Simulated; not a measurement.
# Ca2Ti2O6, PBE +U: a self-consistent calculation at fixed positions

Program: an electronic-structure code (development build), plane waves with its own PAW datasets. The cell matches entry 1011210 of the Crystallography Open Database, at 1.007 times its volume per atom.

## Input

Lengths are in Å, energies in eV and positions fractional. Keys for the starting density, mixing and convergence are left out.

```yaml
crystal:
  lattice:
    - [5.31448959, 5.37864035, 0.0]
    - [2.65724479, -2.68932017, 0.0]
    - [0.0, 0.0, -3.78589724]
  atoms:
    - { symbol: Ca, position: [0.25, 0.5, 0.0] }
    - { symbol: Ca, position: [0.75, 0.5, 0.0] }
    - { symbol: Ti, position: [0.0, 0.0, 0.5] }
    - { symbol: Ti, position: [0.5, 0.0, 0.5] }
    - { symbol: O, position: [0.0, 0.0, 0.0] }
    - { symbol: O, position: [0.5, 0.0, 0.0] }
    - { symbol: O, position: [0.25, 0.0, 0.5] }
    - { symbol: O, position: [0.75, 0.0, 0.5] }
    - { symbol: O, position: [0.0, 0.5, 0.5] }
    - { symbol: O, position: [0.5, 0.5, 0.5] }
kpoints:
  mp_grid: { grid: [3, 5, 5], shift: [0.5, 0.5, 0.0] }
magnetization:
  spin_polarized: true
scf:
  occupations: { method: fermi_dirac }
hamiltonian:
  pseudopotentials: { kind: paw }
  xc: pbe
  hubbard:
    projectors: all-electron-ortho-atomic
    sites: [{ species: Ti, l: d, u_eff: 6.3 }]
basis:
  ecutwfc: 420
```

## Result

- Free energy: -12042.2832 eV per cell, -1204.2283 eV per atom (its zero depends on the PAW datasets)
- Energy extrapolated to zero smearing: -12042.2832 eV per cell
- Valence electrons: 80
- k-points at the start of the run: 24
- Spin: collinear, with every site's spin moment under 0.01 μB

Electrons near each atom are the smooth valence density's integral over a sphere (radii in Å: Ca 1.40, Ti 1.40, O 0.95). The spheres may overlap, only waves up to 11 Å⁻¹ are summed, and the values aren't ionic charges.

| Atom | Electrons |
|---|---|
| Ca 1 | 8.42 |
| Ca 2 | 8.42 |
| Ti 3 | 12.58 |
| Ti 4 | 12.58 |
| O 5 | 5.84 |
| O 6 | 5.84 |
| O 7 | 5.84 |
| O 8 | 5.84 |
| O 9 | 5.84 |
| O 10 | 5.84 |

Long-wave Fourier components of the smooth valence density, as the integral over the cell of the density times exp(-iG·r), in electrons:

| h k l | d, Å | Re | Im |
|---|---|---|---|
| 0 0 1 | 3.786 | -13.5 | 0.00 |
| 2 0 0 | 3.780 | 13.5 | 0.00 |
| 0 1 0 | 3.780 | 13.5 | 0.00 |
| 2 -1 0 | 2.689 | 14.7 | 0.00 |
| 2 0 1 | 2.675 | -14.6 | 0.00 |
| 2 0 -1 | 2.675 | -14.6 | 0.00 |
| 0 1 1 | 2.675 | -14.6 | 0.00 |
| 0 1 -1 | 2.675 | -14.6 | 0.00 |
| 2 1 0 | 2.657 | 14.5 | 0.00 |
| 2 -1 1 | 2.192 | 18.3 | 0.00 |
| 2 -1 -1 | 2.192 | 18.3 | 0.00 |
| 2 1 1 | 2.175 | 18.1 | 0.00 |
| 2 1 -1 | 2.175 | 18.1 | 0.00 |
| 0 0 2 | 1.893 | 32.4 | 0.00 |

This state isn't known to be the ground state.
